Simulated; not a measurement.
# Rb2Pt3S4, r2SCAN50: a self-consistent calculation at fixed positions

Program: an electronic-structure code (development build), plane waves with its own PAW datasets. The cell matches entry 1538252 of the Crystallography Open Database, at 0.978 times its volume per atom.

## Input

Lengths are in Å, energies in eV and positions fractional. Keys for the starting density, mixing and convergence are left out.

```yaml
crystal:
  lattice:
    - [-3.171303, 5.3798, 0.0]
    - [3.171303, 0.0, 6.600677]
    - [3.171303, 5.3798, 0.0]
  atoms:
    - { symbol: Rb, position: [0.343, 0.686, 0.657] }
    - { symbol: Rb, position: [0.657, 0.314, 0.343] }
    - { symbol: Pt, position: [0.0, 0.0, 0.0] }
    - { symbol: S, position: [0.29, 0.24, 0.05] }
    - { symbol: S, position: [0.95, 0.24, 0.71] }
    - { symbol: S, position: [0.71, 0.76, 0.95] }
    - { symbol: S, position: [0.05, 0.76, 0.29] }
    - { symbol: Pt, position: [0.0, 0.0, 0.5] }
    - { symbol: Pt, position: [0.5, 0.0, 0.0] }
kpoints:
  mp_grid: { grid: [2, 2, 2], shift: [0, 0, 0] }
magnetization:
  spin_polarized: false
scf:
  occupations: { method: fermi_dirac }
hamiltonian:
  pseudopotentials: { kind: paw }
  xc: r2scan50
basis:
  ecutwfc: 500
```

## Result

The hybrid ran on the mesh above. Its free energy and density were then corrected to a 4×3×4 mesh, by adding the change that an r2SCAN run showed between the two meshes.

- Free energy: -47774.7072 eV per cell, -5308.3008 eV per atom (its zero depends on the PAW datasets)
- Valence electrons: 96
- k-points at the start of the run: 5
- Spin: not polarised

Electrons near each atom are the smooth valence density's integral over a sphere (radii in Å: Rb 1.40, Pt 1.40, S 1.32). The spheres may overlap, only waves up to 11 Å⁻¹ are summed, and the values aren't ionic charges.

| Atom | Electrons |
|---|---|
| Rb 1 | 7.45 |
| Rb 2 | 7.45 |
| Pt 3 | 17.09 |
| S 4 | 5.45 |
| S 5 | 5.45 |
| S 6 | 5.45 |
| S 7 | 5.45 |
| Pt 8 | 17.11 |
| Pt 9 | 17.11 |

Long-wave Fourier components of the smooth valence density, as its integral over the cell times exp(-iG·r), in electrons:

| h k l | d, Å | Re | Im |
|---|---|---|---|
| 0 1 0 | 6.601 | 43.8 | 0.00 |
| 1 0 1 | 5.380 | -11.9 | 0.00 |
| 0 0 1 | 5.049 | 14.1 | 0.00 |
| 0 1 1 | 5.049 | 14.1 | 0.00 |
| 1 0 0 | 5.049 | 14.1 | 0.00 |
| 1 -1 0 | 5.049 | 14.1 | 0.00 |
| 1 1 1 | 4.170 | -18.5 | 0.00 |
| 1 -1 1 | 4.170 | -18.5 | 0.00 |
| 0 1 -1 | 3.427 | 17.6 | 0.00 |
| 0 2 1 | 3.427 | 17.6 | 0.00 |
| 1 1 0 | 3.427 | 17.6 | 0.00 |
| 1 -2 0 | 3.427 | 17.6 | 0.00 |
| 0 2 0 | 3.300 | 17.0 | 0.00 |
| 1 -1 -1 | 3.171 | 8.71 | 0.00 |

This state isn't known to be the ground state.
